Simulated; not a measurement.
# In3PbSn4, PBE with spin-orbit coupling: a self-consistent calculation at fixed positions

Program: an electronic-structure code (development build), plane waves with its own PAW datasets. The cell is a crystal's, with a point defect. It was generated, and needn't be a real material.

## Input

Lengths are in Å, energies in eV and positions fractional. Keys for the starting density, mixing and convergence are left out.

```yaml
crystal:
  lattice:
    - [4.163846, 0.041099, -0.006772]
    - [-2.04633, 3.560554, 0.047309]
    - [-0.02265, 0.169637, 13.83196]
  atoms:
    - { symbol: In, position: [0.323624, 0.663675, 0.118853] }
    - { symbol: In, position: [0.673978, 0.314662, 0.620516] }
    - { symbol: In, position: [0.364342, 0.681831, 0.37422] }
    - { symbol: Pb, position: [0.663418, 0.368795, 0.873868] }
    - { symbol: Sn, position: [0.003949, 0.004304, 0.998929] }
    - { symbol: Sn, position: [0.009049, 0.992476, 0.497779] }
    - { symbol: Sn, position: [0.645447, 0.32102, 0.251643] }
    - { symbol: Sn, position: [0.324446, 0.662157, 0.748241] }
kpoints:
  mp_grid: { grid: [5, 5, 2], shift: [0.0, 0.5, 0.0] }
magnetization:
  noncollinear: true
  spin_orbit: true
scf:
  occupations: { method: gaussian, width: 0.1002 }
hamiltonian:
  pseudopotentials: { kind: paw_fr }
  xc: pbe
basis:
  ecutwfc: 420
```

## Result

- Free energy: -52847.8672 eV per cell, -6605.9834 eV per atom (its zero depends on the PAW datasets)
- Energy extrapolated to zero smearing: -52847.8597 eV per cell
- Valence electrons: 109
- k-points at the start of the run: 26
- Spin: spinor wavefunctions, with every site's spin moment under 0.01 μB

Electrons near each atom are the smooth valence density's integral over a sphere (radii in Å: In 1.40, Pb 1.40, Sn 1.40). The spheres may overlap, only waves up to 11 Å⁻¹ are summed, and the values aren't ionic charges.

| Atom | Electrons |
|---|---|
| In 1 | 11.53 |
| In 2 | 11.54 |
| In 3 | 11.55 |
| Pb 4 | 12.23 |
| Sn 5 | 12.32 |
| Sn 6 | 12.28 |
| Sn 7 | 12.27 |
| Sn 8 | 12.30 |

Long-wave Fourier components of the smooth valence density, as its integral over the cell times exp(-iG·r), in electrons:

| h k l | d, Å | Re | Im |
|---|---|---|---|
| 0 0 1 | 13.829 | 0.42 | 0.67 |
| 0 0 2 | 6.914 | 1.25 | 1.23 |
| 0 0 3 | 4.610 | 0.61 | -0.20 |
| 1 0 0 | 3.631 | -9.49 | -0.72 |
| 0 1 0 | 3.580 | -7.76 | 0.57 |
| 1 -1 0 | 3.568 | -6.62 | -1.29 |
| 1 0 1 | 3.519 | -3.79 | 1.02 |
| 1 0 -1 | 3.503 | 5.74 | -3.15 |
| 0 1 1 | 3.486 | 1.95 | -1.46 |
| 1 -1 -1 | 3.468 | -3.28 | 0.31 |
| 0 0 4 | 3.457 | 2.58 | -1.89 |
| 0 1 -1 | 3.445 | -6.49 | 2.33 |
| 1 -1 1 | 3.442 | 6.25 | -0.82 |
| 1 0 2 | 3.227 | 24.8 | -1.91 |

This state isn't known to be the ground state.
